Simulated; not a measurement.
# Sr2H2Br2, r2SCAN: a self-consistent calculation at fixed positions

Program: an electronic-structure code (development build), plane waves with its own PAW datasets. The cell is a slab in vacuum. It was generated, and needn't be a real material.

## Input

Lengths are in Å, energies in eV and positions fractional. Keys for the starting density, mixing and convergence are left out.

```yaml
crystal:
  lattice:
    - [4.160264, 0.0, 0.0]
    - [0.000496, 4.1573, 0.0]
    - [0.0, 0.0, 21.46001381]
  atoms:
    - { symbol: Sr, position: [0.080966, 0.456979, 0.56092501] }
    - { symbol: Sr, position: [0.531767, 0.036526, 0.44809881] }
    - { symbol: H, position: [0.032524, 0.093452, 0.48025854] }
    - { symbol: H, position: [0.520044, 0.539567, 0.51034048] }
    - { symbol: Br, position: [0.990145, 0.487497, 0.39608549] }
    - { symbol: Br, position: [0.502418, 0.939556, 0.60391451] }
kpoints:
  mp_grid: { grid: [4, 4, 1], shift: [0.0, 0.5, 0.0] }
magnetization:
  spin_polarized: false
scf:
  occupations: { method: fermi_dirac, width: 0.0449 }
  lower_state_search: "off"
hamiltonian:
  pseudopotentials: { kind: paw }
  xc: r2scan
efield:
  axis: 3
  dipole_correction: true
basis:
  ecutwfc: 500
```

## Result

- Free energy: -12735.7114 eV per cell, -2122.6186 eV per atom (its zero depends on the PAW datasets)
- Energy extrapolated to zero smearing: -12735.7114 eV per cell
- Valence electrons: 36
- k-points at the start of the run: 8
- Spin: not polarised

Electrons near each atom are the smooth valence density's integral over a sphere (radii in Å: Sr 1.40, H 0.66, Br 1.40). The spheres may overlap, only waves up to 11 Å⁻¹ are summed, and the values aren't ionic charges.

| Atom | Electrons |
|---|---|
| Sr 1 | 8.11 |
| Sr 2 | 8.10 |
| H 3 | 0.71 |
| H 4 | 0.70 |
| Br 5 | 6.17 |
| Br 6 | 6.21 |

Long-wave Fourier components of the smooth valence density, as the integral over the cell of the density times exp(-iG·r), in electrons:

| h k l | d, Å | Re | Im |
|---|---|---|---|
| 0 0 1 | 21.460 | -31.3 | 0.42 |
| 0 0 2 | 10.730 | 19.4 | -0.63 |
| 0 0 3 | 7.153 | -5.55 | 0.49 |
| 0 0 4 | 5.365 | -5.02 | -0.02 |
| 0 0 5 | 4.292 | 9.86 | -0.64 |
| 1 0 0 | 4.160 | -0.68 | -1.55 |
| 0 1 0 | 4.157 | -0.37 | -2.11 |
| 1 0 1 | 4.084 | 2.38 | -0.24 |
| 1 0 -1 | 4.084 | -0.89 | 3.15 |
| 0 1 1 | 4.081 | -0.93 | 3.11 |
| 0 1 -1 | 4.081 | 1.33 | 1.22 |
| 1 0 2 | 3.879 | -3.80 | 0.27 |
| 1 0 -2 | 3.879 | 1.99 | -2.57 |
| 0 1 2 | 3.877 | 1.95 | -2.31 |

This state isn't known to be the ground state.
